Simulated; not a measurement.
# Cr4V2C4, PBE: a self-consistent calculation at fixed positions

Program: an electronic-structure code (development build), plane waves with its own PAW datasets. The cell is disordered. It was generated, and needn't be a real material.

## Input

Lengths are in Å, energies in eV and positions fractional. Keys for the starting density, mixing and convergence are left out.

```yaml
crystal:
  lattice:
    - [4.452869, 0.647274, 0.328859]
    - [-1.081628, 4.68227, -0.054873]
    - [-0.512717, -0.689895, 4.34817]
  atoms:
    - { symbol: Cr, position: [0.682163, 0.141694, 0.936506] }
    - { symbol: Cr, position: [0.401334, 0.175739, 0.352694] }
    - { symbol: Cr, position: [0.154062, 0.577598, 0.448751] }
    - { symbol: Cr, position: [0.911009, 0.132608, 0.482768] }
    - { symbol: V, position: [0.692972, 0.554098, 0.683289] }
    - { symbol: V, position: [0.298671, 0.749527, 0.98984] }
    - { symbol: C, position: [0.890717, 0.85433, 0.113699] }
    - { symbol: C, position: [0.822294, 0.525901, 0.1297] }
    - { symbol: C, position: [0.457672, 0.883824, 0.607096] }
    - { symbol: C, position: [0.093079, 0.296725, 0.076136] }
kpoints:
  mp_grid: { grid: [4, 4, 4], shift: [0.5, 0.5, 0.0] }
magnetization:
  spin_polarized: false
scf:
  occupations: { method: fermi_dirac }
  lower_state_search: "off"
hamiltonian:
  pseudopotentials: { kind: paw }
  xc: pbe
basis:
  ecutwfc: 420
```

## Result

- Free energy: -20331.7104 eV per cell, -2033.1710 eV per atom (its zero depends on the PAW datasets)
- Energy extrapolated to zero smearing: -20331.5789 eV per cell
- Valence electrons: 98
- k-points at the start of the run: 32
- Spin: not polarised

Electrons near each atom are the smooth valence density's integral over a sphere (radii in Å: Cr 1.40, V 1.40, C 1.06). The spheres may overlap, only waves up to 11 Å⁻¹ are summed, and the values aren't ionic charges.

| Atom | Electrons |
|---|---|
| Cr 1 | 14.94 |
| Cr 2 | 14.64 |
| Cr 3 | 14.80 |
| Cr 4 | 14.28 |
| V 5 | 13.10 |
| V 6 | 12.87 |
| C 7 | 4.10 |
| C 8 | 4.19 |
| C 9 | 4.12 |
| C 10 | 3.99 |

Long-wave Fourier components of the smooth valence density, as its integral over the cell times exp(-iG·r), in electrons:

| h k l | d, Å | Re | Im |
|---|---|---|---|
| 0 1 0 | 4.740 | 0.40 | -6.52 |
| 1 0 0 | 4.483 | -1.36 | 2.43 |
| 0 0 1 | 4.378 | -7.77 | -3.09 |
| 0 1 -1 | 3.473 | 13.4 | 12.0 |
| 1 -1 0 | 3.420 | -18.3 | 3.65 |
| 1 0 -1 | 3.260 | 6.77 | 10.0 |
| 1 1 0 | 3.115 | 7.67 | 5.89 |
| 1 0 1 | 3.017 | -21.8 | -0.69 |
| 0 1 1 | 3.009 | -1.49 | 2.40 |
| 1 -1 1 | 2.755 | -10.8 | -1.58 |
| 1 1 -1 | 2.736 | -3.80 | -8.40 |
| 1 -1 -1 | 2.639 | -7.16 | -0.76 |
| 1 1 1 | 2.378 | 15.6 | 7.94 |
| 0 2 0 | 2.370 | -4.23 | -28.7 |

This state isn't known to be the ground state.
